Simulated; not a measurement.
# HfCaSi2O7, a composed functional: a self-consistent calculation at fixed positions

Program: an electronic-structure code (development build), plane waves with its own PAW datasets. The cell is a known structure type with other elements put in, then strained and with its atoms displaced. It was generated, and needn't be a real material.

## Input

Lengths are in Å, energies in eV and positions fractional. Keys for the starting density, mixing and convergence are left out.

```yaml
crystal:
  lattice:
    - [3.371568, 4.223704, -0.018796]
    - [3.351228, -4.207609, 0.010319]
    - [0.937234, 0.01766, -4.472257]
  atoms:
    - { symbol: Hf, position: [0.303883, 0.682845, 0.506209] }
    - { symbol: Ca, position: [0.702224, 0.301051, 0.487961] }
    - { symbol: Si, position: [0.196825, 0.213743, 0.07787] }
    - { symbol: Si, position: [0.792514, 0.785368, 0.920479] }
    - { symbol: O, position: [0.934668, 0.054592, 0.00091] }
    - { symbol: O, position: [0.38077, 0.370662, 0.786911] }
    - { symbol: O, position: [0.6253, 0.630205, 0.204779] }
    - { symbol: O, position: [0.346578, 0.033145, 0.260665] }
    - { symbol: O, position: [0.984478, 0.663297, 0.720507] }
    - { symbol: O, position: [0.124852, 0.413051, 0.295928] }
    - { symbol: O, position: [0.5908, 0.870938, 0.714409] }
kpoints:
  mp_grid: { grid: [4, 4, 4], shift: [0.5, 0.5, 0.0] }
magnetization:
  spin_polarized: false
scf:
  occupations: { method: fermi_dirac }
  lower_state_search: "off"
hamiltonian:
  pseudopotentials: { kind: paw }
  xc: { exchange: { rpw86: 0.27, b88: 0.73 }, correlation: lyp }
basis:
  ecutwfc: 420
```

## Result

- Free energy: -22875.4065 eV per cell, -2079.5824 eV per atom (its zero depends on the PAW datasets)
- Energy extrapolated to zero smearing: -22875.4065 eV per cell
- Valence electrons: 86
- k-points at the start of the run: 32
- Spin: not polarised

Electrons near each atom are the smooth valence density's integral over a sphere (radii in Å: Hf 1.40, Ca 1.40, Si 1.40, O 0.95). The spheres may overlap, only waves up to 11 Å⁻¹ are summed, and the values aren't ionic charges.

| Atom | Electrons |
|---|---|
| Hf 1 | 24.79 |
| Ca 2 | 8.70 |
| Si 3 | 7.75 |
| Si 4 | 8.13 |
| O 5 | 6.05 |
| O 6 | 5.97 |
| O 7 | 6.01 |
| O 8 | 5.91 |
| O 9 | 6.03 |
| O 10 | 5.97 |
| O 11 | 5.92 |

Long-wave Fourier components of the smooth valence density, as its integral over the cell times exp(-iG·r), in electrons:

| h k l | d, Å | Re | Im |
|---|---|---|---|
| 1 0 0 | 5.195 | -9.70 | -15.8 |
| 0 1 0 | 5.178 | -11.2 | 15.6 |
| 0 0 1 | 4.471 | -20.8 | 0.31 |
| 1 -1 0 | 4.215 | -9.07 | 14.4 |
| 1 0 1 | 3.709 | 7.04 | 14.8 |
| 0 1 1 | 3.685 | 7.39 | -13.9 |
| 1 1 0 | 3.289 | 11.0 | 2.18 |
| 0 1 -1 | 3.147 | 18.8 | -12.7 |
| 1 0 -1 | 3.139 | 13.4 | 14.0 |
| 1 -1 1 | 3.078 | 25.4 | -6.88 |
| 1 -1 -1 | 3.057 | 26.4 | -6.70 |
| 1 1 1 | 2.957 | -30.5 | -0.88 |
| 2 0 0 | 2.597 | -9.87 | 6.67 |
| 0 2 0 | 2.589 | -9.17 | -8.88 |

This state isn't known to be the ground state.
